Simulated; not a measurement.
# Ga10F30, PBE: a self-consistent calculation at fixed positions

Program: an electronic-structure code (development build), plane waves with its own PAW datasets. The cell is a slab in vacuum. It was generated, and needn't be a real material.

## Input

Lengths are in Å, energies in eV and positions fractional. Keys for the starting density, mixing and convergence are left out.

```yaml
crystal:
  lattice:
    - [9.120975, 0.0, 0.0]
    - [-1.414819, -4.956658, 0.0]
    - [0.0, 0.0, 27.63428813]
  atoms:
    - { symbol: Ga, position: [0.613295, 0.249941, 0.37010183] }
    - { symbol: Ga, position: [0.139967, 0.538018, 0.44667322] }
    - { symbol: Ga, position: [0.692012, 0.824346, 0.52835735] }
    - { symbol: Ga, position: [0.233418, 0.110232, 0.60837409] }
    - { symbol: Ga, position: [0.777418, 0.386938, 0.68730841] }
    - { symbol: Ga, position: [0.352169, 0.599295, 0.32833131] }
    - { symbol: Ga, position: [0.884188, 0.868086, 0.41507365] }
    - { symbol: Ga, position: [0.417287, 0.15907, 0.4911469] }
    - { symbol: Ga, position: [0.967931, 0.47623, 0.5656762] }
    - { symbol: Ga, position: [0.496181, 0.714536, 0.64798696] }
    - { symbol: F, position: [0.731508, 0.019869, 0.36797361] }
    - { symbol: F, position: [0.265491, 0.276045, 0.45502172] }
    - { symbol: F, position: [0.816365, 0.586931, 0.52636192] }
    - { symbol: F, position: [0.360991, 0.874086, 0.61011327] }
    - { symbol: F, position: [0.916763, 0.170838, 0.69241111] }
    - { symbol: F, position: [0.223499, 0.22273, 0.33524282] }
    - { symbol: F, position: [0.754031, 0.527487, 0.40313624] }
    - { symbol: F, position: [0.287542, 0.81921, 0.48521516] }
    - { symbol: F, position: [0.846976, 0.099454, 0.56196743] }
    - { symbol: F, position: [0.391326, 0.397557, 0.64461913] }
    - { symbol: F, position: [0.689593, 0.388435, 0.30758889] }
    - { symbol: F, position: [0.228108, 0.649269, 0.38855022] }
    - { symbol: F, position: [0.788049, 0.984359, 0.46877296] }
    - { symbol: F, position: [0.323722, 0.253826, 0.55015707] }
    - { symbol: F, position: [0.876183, 0.531557, 0.62773837] }
    - { symbol: F, position: [0.481592, 0.458699, 0.36618777] }
    - { symbol: F, position: [0.031726, 0.767277, 0.44543648] }
    - { symbol: F, position: [0.55654, 0.072847, 0.52898182] }
    - { symbol: F, position: [0.101526, 0.34312, 0.60742231] }
    - { symbol: F, position: [0.625798, 0.638206, 0.69197039] }
    - { symbol: F, position: [0.451984, 0.964118, 0.33237672] }
    - { symbol: F, position: [0.998571, 0.26669, 0.41134621] }
    - { symbol: F, position: [0.553113, 0.580778, 0.49468053] }
    - { symbol: F, position: [0.085231, 0.843647, 0.56906699] }
    - { symbol: F, position: [0.624764, 0.125558, 0.65347583] }
    - { symbol: F, position: [0.966184, 0.824701, 0.34679191] }
    - { symbol: F, position: [0.51525, 0.106677, 0.43340863] }
    - { symbol: F, position: [0.052904, 0.386483, 0.51206948] }
    - { symbol: F, position: [0.61951, 0.71277, 0.58858273] }
    - { symbol: F, position: [0.145554, 0.975884, 0.66184012] }
kpoints:
  mp_grid: { grid: [2, 4, 1], shift: [0.0, 0.0, 0.0] }
magnetization:
  spin_polarized: false
scf:
  occupations: { method: fermi_dirac }
  lower_state_search: "off"
hamiltonian:
  pseudopotentials: { kind: paw }
  xc: pbe
efield:
  axis: 3
  dipole_correction: true
  amplitude: 0.215
basis:
  ecutwfc: 420
```

## Result

- Free energy: -62089.8758 eV per cell, -1552.2469 eV per atom (its zero depends on the PAW datasets)
- Energy extrapolated to zero smearing: -62089.7804 eV per cell
- Valence electrons: 340
- k-points at the start of the run: 6
- Spin: not polarised

Electrons near each atom are the smooth valence density's integral over a sphere (radii in Å: Ga 1.40, F 0.96). The spheres may overlap, only waves up to 11 Å⁻¹ are summed, and the values aren't ionic charges.

| Atom | Electrons |
|---|---|
| Ga 1 | 13.18 |
| Ga 2 | 13.29 |
| Ga 3 | 13.34 |
| Ga 4 | 13.38 |
| Ga 5 | 12.18 |
| Ga 6 | 12.25 |
| Ga 7 | 12.84 |
| Ga 8 | 13.12 |
| Ga 9 | 13.06 |
| Ga 10 | 13.29 |
| F 11 | 6.72 |
| F 12 | 6.72 |
| F 13 | 6.75 |
| F 14 | 6.73 |
| F 15 | 6.59 |
| F 16 | 6.56 |
| F 17 | 6.78 |
| F 18 | 6.77 |
| F 19 | 6.74 |
| F 20 | 6.84 |
| F 21 | 6.62 |
| F 22 | 6.75 |
| F 23 | 6.74 |
| F 24 | 6.75 |
| F 25 | 6.72 |
| F 26 | 6.78 |
| F 27 | 6.86 |
| F 28 | 6.77 |
| F 29 | 6.75 |
| F 30 | 6.71 |
| F 31 | 6.69 |
| F 32 | 6.72 |
| F 33 | 6.76 |
| F 34 | 6.74 |
| F 35 | 6.69 |
| F 36 | 6.55 |
| F 37 | 6.74 |
| F 38 | 6.77 |
| F 39 | 6.76 |
| F 40 | 6.75 |

Long-wave Fourier components of the smooth valence density, as its integral over the cell times exp(-iG·r), in electrons:

| h k l | d, Å | Re | Im |
|---|---|---|---|
| 0 0 1 | 27.634 | -257 | 7.59 |
| 0 0 2 | 13.817 | 81.1 | -4.85 |
| 0 0 3 | 9.211 | 48.1 | -3.70 |
| 1 0 0 | 8.771 | -13.2 | 10.2 |
| 1 0 1 | 8.360 | -5.94 | 5.70 |
| 1 0 -1 | 8.360 | 12.6 | -10.1 |
| 1 0 2 | 7.405 | 16.9 | -14.4 |
| 1 0 -2 | 7.405 | 14.0 | -4.72 |
| 0 0 4 | 6.909 | -58.6 | 5.30 |
| 1 0 3 | 6.352 | -7.08 | 0.57 |
| 1 0 -3 | 6.352 | -35.4 | 12.5 |
| 0 0 5 | 5.527 | -1.52 | 2.66 |
| 1 0 4 | 5.427 | -8.85 | 19.6 |
| 1 0 -4 | 5.427 | 13.6 | -2.69 |

This state isn't known to be the ground state.
